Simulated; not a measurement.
# S2O8Co2, r2SCAN: a self-consistent calculation at fixed positions

Program: an electronic-structure code (development build), plane waves with its own PAW datasets. The cell is strained, with displaced atoms. It was generated, and needn't be a real material.

## Input

Lengths are in Å, energies in eV and positions fractional. Keys for the starting density, mixing and convergence are left out.

```yaml
crystal:
  lattice:
    - [8.718435, -0.154611, 0.03622]
    - [-0.11948, 6.801527, 0.155134]
    - [-0.512718, 0.118739, 4.749025]
  atoms:
    - { symbol: S, position: [0.318072, 0.230129, 0.956055] }
    - { symbol: S, position: [0.691818, 0.762793, 0.026558] }
    - { symbol: O, position: [0.386651, 0.245339, 0.688908] }
    - { symbol: O, position: [0.627544, 0.736606, 0.310157] }
    - { symbol: Co, position: [0.008463, 0.000798, 0.986519] }
    - { symbol: Co, position: [0.993178, 0.503029, 0.987095] }
    - { symbol: O, position: [0.15495, 0.243201, 0.917121] }
    - { symbol: O, position: [0.850566, 0.747327, 0.094552] }
    - { symbol: O, position: [0.359614, 0.069799, 0.105007] }
    - { symbol: O, position: [0.632824, 0.567781, 0.882917] }
    - { symbol: O, position: [0.631925, 0.931372, 0.883969] }
    - { symbol: O, position: [0.377308, 0.450818, 0.102465] }
kpoints:
  mp_grid: { grid: [2, 3, 4], shift: [0.5, 0.5, 0.5] }
magnetization:
  spin_polarized: false
scf:
  occupations: { method: fermi_dirac }
  lower_state_search: "off"
hamiltonian:
  pseudopotentials: { kind: paw }
  xc: r2scan
basis:
  ecutwfc: 500
```

## Result

- Free energy: -16600.6773 eV per cell, -1383.3898 eV per atom (its zero depends on the PAW datasets)
- Energy extrapolated to zero smearing: -16600.3392 eV per cell
- Valence electrons: 94
- k-points at the start of the run: 12
- Spin: not polarised

Electrons near each atom are the smooth valence density's integral over a sphere (radii in Å: S 1.32, O 0.95, Co 1.39). The spheres may overlap, only waves up to 11 Å⁻¹ are summed, and the values aren't ionic charges.

| Atom | Electrons |
|---|---|
| S 1 | 10.58 |
| S 2 | 10.45 |
| O 3 | 5.86 |
| O 4 | 5.76 |
| Co 5 | 15.84 |
| Co 6 | 15.68 |
| O 7 | 6.04 |
| O 8 | 6.06 |
| O 9 | 6.16 |
| O 10 | 5.67 |
| O 11 | 5.99 |
| O 12 | 5.47 |

Long-wave Fourier components of the smooth valence density, as the integral over the cell of the density times exp(-iG·r), in electrons:

| h k l | d, Å | Re | Im |
|---|---|---|---|
| 1 0 0 | 8.669 | 10.2 | 0.27 |
| 0 1 0 | 6.793 | 0.53 | 0.81 |
| 1 -1 0 | 5.427 | 31.3 | -3.11 |
| 1 1 0 | 5.270 | -30.0 | -1.99 |
| 0 0 1 | 4.747 | 58.2 | 3.18 |
| 1 0 -1 | 4.355 | 20.2 | -1.91 |
| 2 0 0 | 4.335 | 18.7 | 0.02 |
| 1 0 1 | 3.996 | 25.4 | 0.47 |
| 0 1 1 | 3.978 | 12.0 | 1.16 |
| 0 1 -1 | 3.810 | -10.3 | -0.51 |
| 1 -1 -1 | 3.766 | 13.6 | -1.35 |
| 2 -1 0 | 3.705 | -13.6 | -1.85 |
| 2 1 0 | 3.605 | 10.6 | -3.09 |
| 1 1 -1 | 3.574 | -12.7 | -0.84 |

This state isn't known to be the ground state. Spin polarisation was switched off, and a magnetic state may lie much lower.
